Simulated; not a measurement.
# La3Co2N3B2, a composed functional: a self-consistent calculation at fixed positions

Program: an electronic-structure code (development build), plane waves with its own PAW datasets. The cell is a known structure type with other elements put in, at an estimated volume. It was generated, and needn't be a real material.

## Input

Lengths are in Å, energies in eV and positions fractional. Keys for the starting density, mixing and convergence are left out.

```yaml
crystal:
  lattice:
    - [0.0, 3.735272, 0.0]
    - [3.735272, 0.0, 0.0]
    - [1.867636, 1.867636, -10.297162]
  atoms:
    - { symbol: La, position: [0.37054, 0.37054, 0.25892] }
    - { symbol: La, position: [0.62946, 0.62946, 0.74108] }
    - { symbol: Co, position: [0.25, 0.75, 0.5] }
    - { symbol: Co, position: [0.75, 0.25, 0.5] }
    - { symbol: "N", position: [0.1242, 0.1242, 0.7516] }
    - { symbol: "N", position: [0.8758, 0.8758, 0.2484] }
    - { symbol: La, position: [0.0, 0.0, 0.0] }
    - { symbol: "N", position: [0.5, 0.5, 0.0] }
    - { symbol: B, position: [0.1937, 0.1937, 0.6126] }
    - { symbol: B, position: [0.8063, 0.8063, 0.3874] }
kpoints:
  mp_grid: { grid: [5, 5, 2], shift: [0.0, 0.0, 0.0] }
magnetization:
  spin_polarized: false
scf:
  occupations: { method: gaussian, width: 0.0116 }
  lower_state_search: "off"
hamiltonian:
  pseudopotentials: { kind: paw }
  xc: { exchange: r2scan, correlation: pbe }
basis:
  ecutwfc: 500
```

## Result

- Free energy: -30532.4688 eV per cell, -3053.2469 eV per atom (its zero depends on the PAW datasets)
- Energy extrapolated to zero smearing: -30532.4686 eV per cell
- Valence electrons: 88
- k-points at the start of the run: 18
- Spin: not polarised

Electrons near each atom are the smooth valence density's integral over a sphere (radii in Å: La 1.40, Co 1.39, N 1.02, B 1.15). The spheres may overlap, only waves up to 11 Å⁻¹ are summed, and the values aren't ionic charges.

| Atom | Electrons |
|---|---|
| La 1 | 8.31 |
| La 2 | 8.31 |
| Co 3 | 17.01 |
| Co 4 | 17.01 |
| N 5 | 5.11 |
| N 6 | 5.11 |
| La 7 | 8.27 |
| N 8 | 4.77 |
| B 9 | 3.50 |
| B 10 | 3.50 |

Long-wave Fourier components of the smooth valence density, as its integral over the cell times exp(-iG·r), in electrons:

| h k l | d, Å | Re | Im |
|---|---|---|---|
| 0 0 1 | 10.297 | -23.5 | 0.00 |
| 0 0 2 | 5.149 | 19.5 | 0.00 |
| 0 1 0 | 3.675 | 0.80 | 0.00 |
| 0 1 1 | 3.675 | 0.81 | 0.00 |
| 1 0 0 | 3.675 | 0.80 | 0.00 |
| 1 0 1 | 3.675 | 0.81 | 0.00 |
| 0 0 3 | 3.432 | -15.1 | 0.00 |
| 0 1 2 | 3.281 | 0.05 | 0.00 |
| 0 1 -1 | 3.281 | 0.05 | 0.00 |
| 1 0 2 | 3.281 | 0.05 | 0.00 |
| 1 0 -1 | 3.281 | 0.05 | 0.00 |
| 0 1 3 | 2.767 | 1.83 | 0.00 |
| 0 1 -2 | 2.767 | 1.83 | 0.00 |
| 1 0 3 | 2.767 | 1.83 | 0.00 |

This state isn't known to be the ground state.
